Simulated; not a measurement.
# B6Co9Y3, PBE: a self-consistent calculation at fixed positions

Program: an electronic-structure code (development build), plane waves with its own PAW datasets. The cell is a slab in vacuum. It was generated, and needn't be a real material.

## Input

Lengths are in Å, energies in eV and positions fractional. Keys for the starting density, mixing and convergence are left out.

```yaml
crystal:
  lattice:
    - [5.027008, 0.0, 0.0]
    - [2.523927, 4.352609, 0.0]
    - [0.0, 0.0, 19.027428]
  atoms:
    - { symbol: B, position: [0.3406, 0.336817, 0.036804] }
    - { symbol: B, position: [0.335163, 0.329631, 0.196559] }
    - { symbol: B, position: [0.333667, 0.32865, 0.35943] }
    - { symbol: B, position: [0.661258, 0.678142, 0.041151] }
    - { symbol: B, position: [0.662108, 0.669813, 0.200936] }
    - { symbol: B, position: [0.666226, 0.659379, 0.356106] }
    - { symbol: Co, position: [0.493895, 0.509281, 0.12053] }
    - { symbol: Co, position: [0.495448, 0.502744, 0.275508] }
    - { symbol: Co, position: [0.484549, 0.510923, 0.436218] }
    - { symbol: Co, position: [0.503619, 0.002765, 0.11823] }
    - { symbol: Co, position: [0.496284, 0.00499, 0.281218] }
    - { symbol: Co, position: [0.493159, 0.990861, 0.438838] }
    - { symbol: Co, position: [0.998228, 0.494318, 0.12127] }
    - { symbol: Co, position: [0.00965, 0.49694, 0.279114] }
    - { symbol: Co, position: [0.018125, 0.486184, 0.437113] }
    - { symbol: "Y", position: [0.989268, 0.015312, 0.042175] }
    - { symbol: "Y", position: [0.011762, 0.977196, 0.198753] }
    - { symbol: "Y", position: [0.003127, 0.991984, 0.359132] }
kpoints:
  mp_grid: { grid: [4, 4, 1], shift: [0.5, 0.0, 0.0] }
magnetization:
  spin_polarized: false
scf:
  occupations: { method: fermi_dirac }
  lower_state_search: "off"
hamiltonian:
  pseudopotentials: { kind: paw }
  xc: pbe
basis:
  ecutwfc: 420
```

## Result

- Free energy: -58617.4786 eV per cell, -3256.5266 eV per atom (its zero depends on the PAW datasets)
- Energy extrapolated to zero smearing: -58617.1797 eV per cell
- Valence electrons: 204
- k-points at the start of the run: 8
- Spin: not polarised

Electrons near each atom are the smooth valence density's integral over a sphere (radii in Å: B 1.15, Co 1.39, Y 1.40). The spheres may overlap, only waves up to 11 Å⁻¹ are summed, and the values aren't ionic charges.

| Atom | Electrons |
|---|---|
| B 1 | 2.46 |
| B 2 | 3.01 |
| B 3 | 3.03 |
| B 4 | 2.55 |
| B 5 | 2.98 |
| B 6 | 2.95 |
| Co 7 | 17.36 |
| Co 8 | 17.34 |
| Co 9 | 16.84 |
| Co 10 | 17.39 |
| Co 11 | 17.34 |
| Co 12 | 16.74 |
| Co 13 | 17.33 |
| Co 14 | 17.32 |
| Co 15 | 16.81 |
| Y 16 | 8.85 |
| Y 17 | 9.03 |
| Y 18 | 8.92 |

Long-wave Fourier components of the smooth valence density, as its integral over the cell times exp(-iG·r), in electrons:

| h k l | d, Å | Re | Im |
|---|---|---|---|
| 0 0 1 | 19.027 | -8.07 | -137 |
| 0 0 2 | 9.514 | -10.4 | 1.19 |
| 0 0 3 | 6.343 | -12.9 | -47.9 |
| 0 0 4 | 4.757 | -12.7 | 5.96 |
| 1 1 0 | 4.358 | -27.6 | 0.42 |
| 0 1 0 | 4.353 | -27.7 | 0.91 |
| 1 0 0 | 4.349 | -28.1 | -5.65 |
| 1 1 1 | 4.248 | 9.91 | 18.9 |
| 1 1 -1 | 4.248 | 8.27 | -18.6 |
| 0 1 1 | 4.243 | 9.20 | 18.9 |
| 0 1 -1 | 4.243 | 7.30 | -20.6 |
| 1 0 1 | 4.239 | 4.66 | 23.1 |
| 1 0 -1 | 4.239 | 11.7 | -15.1 |
| 1 1 2 | 3.962 | 0.60 | -3.97 |

This state isn't known to be the ground state.
